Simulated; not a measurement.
# In4Ag2Ce2, PBE: a self-consistent calculation at fixed positions

Program: an electronic-structure code (development build), plane waves with its own PAW datasets. The cell is a known structure type with other elements put in, then strained and with its atoms displaced. It was generated, and needn't be a real material.

## Input

Lengths are in Å, energies in eV and positions fractional. Keys for the starting density, mixing and convergence are left out.

```yaml
crystal:
  lattice:
    - [4.451519, 0.02267, 0.048142]
    - [0.02267, 4.265279, 0.035693]
    - [0.118278, 0.087693, 10.48801]
  atoms:
    - { symbol: In, position: [0.766617, 0.287881, 0.998215] }
    - { symbol: In, position: [0.251634, 0.785204, 4.9e-05] }
    - { symbol: Ag, position: [0.756222, 0.227864, 0.504976] }
    - { symbol: Ag, position: [0.261962, 0.746286, 0.489471] }
    - { symbol: In, position: [0.228998, 0.251173, 0.669339] }
    - { symbol: In, position: [0.778163, 0.754052, 0.330445] }
    - { symbol: Ce, position: [0.269739, 0.263446, 0.235772] }
    - { symbol: Ce, position: [0.734029, 0.754257, 0.764896] }
kpoints:
  mp_grid: { grid: [4, 4, 2], shift: [0.5, 0.0, 0.0] }
magnetization:
  spin_polarized: false
scf:
  occupations: { method: fermi_dirac }
  lower_state_search: "off"
hamiltonian:
  pseudopotentials: { kind: paw }
  xc: pbe
basis:
  ecutwfc: 420
```

## Result

- Free energy: -50724.7128 eV per cell, -6340.5891 eV per atom (its zero depends on the PAW datasets)
- Energy extrapolated to zero smearing: -50724.4103 eV per cell
- Valence electrons: 114
- k-points at the start of the run: 16
- Spin: not polarised

Electrons near each atom are the smooth valence density's integral over a sphere (radii in Å: In 1.40, Ag 1.40, Ce 1.40). The spheres may overlap, only waves up to 11 Å⁻¹ are summed, and the values aren't ionic charges.

| Atom | Electrons |
|---|---|
| In 1 | 11.51 |
| In 2 | 11.51 |
| Ag 3 | 18.13 |
| Ag 4 | 18.13 |
| In 5 | 11.58 |
| In 6 | 11.60 |
| Ce 7 | 9.32 |
| Ce 8 | 9.32 |

Long-wave Fourier components of the smooth valence density, as its integral over the cell times exp(-iG·r), in electrons:

| h k l | d, Å | Re | Im |
|---|---|---|---|
| 0 0 1 | 10.485 | -21.9 | -0.52 |
| 0 0 2 | 5.242 | 26.0 | 1.43 |
| 1 0 0 | 4.450 | 1.78 | -0.07 |
| 0 1 0 | 4.265 | 1.38 | 0.20 |
| 1 0 1 | 4.130 | 1.06 | -0.14 |
| 1 0 -1 | 4.065 | -1.36 | 0.08 |
| 0 1 1 | 3.973 | 2.66 | 0.49 |
| 0 1 -1 | 3.928 | -6.67 | -0.55 |
| 0 0 3 | 3.495 | 3.48 | -1.11 |
| 1 0 2 | 3.430 | -13.5 | 0.26 |
| 1 0 -2 | 3.357 | 13.4 | -0.09 |
| 0 1 2 | 3.335 | -16.7 | 0.14 |
| 0 1 -2 | 3.282 | 19.7 | -0.05 |
| 1 1 0 | 3.095 | 16.0 | -2.56 |

This state isn't known to be the ground state.
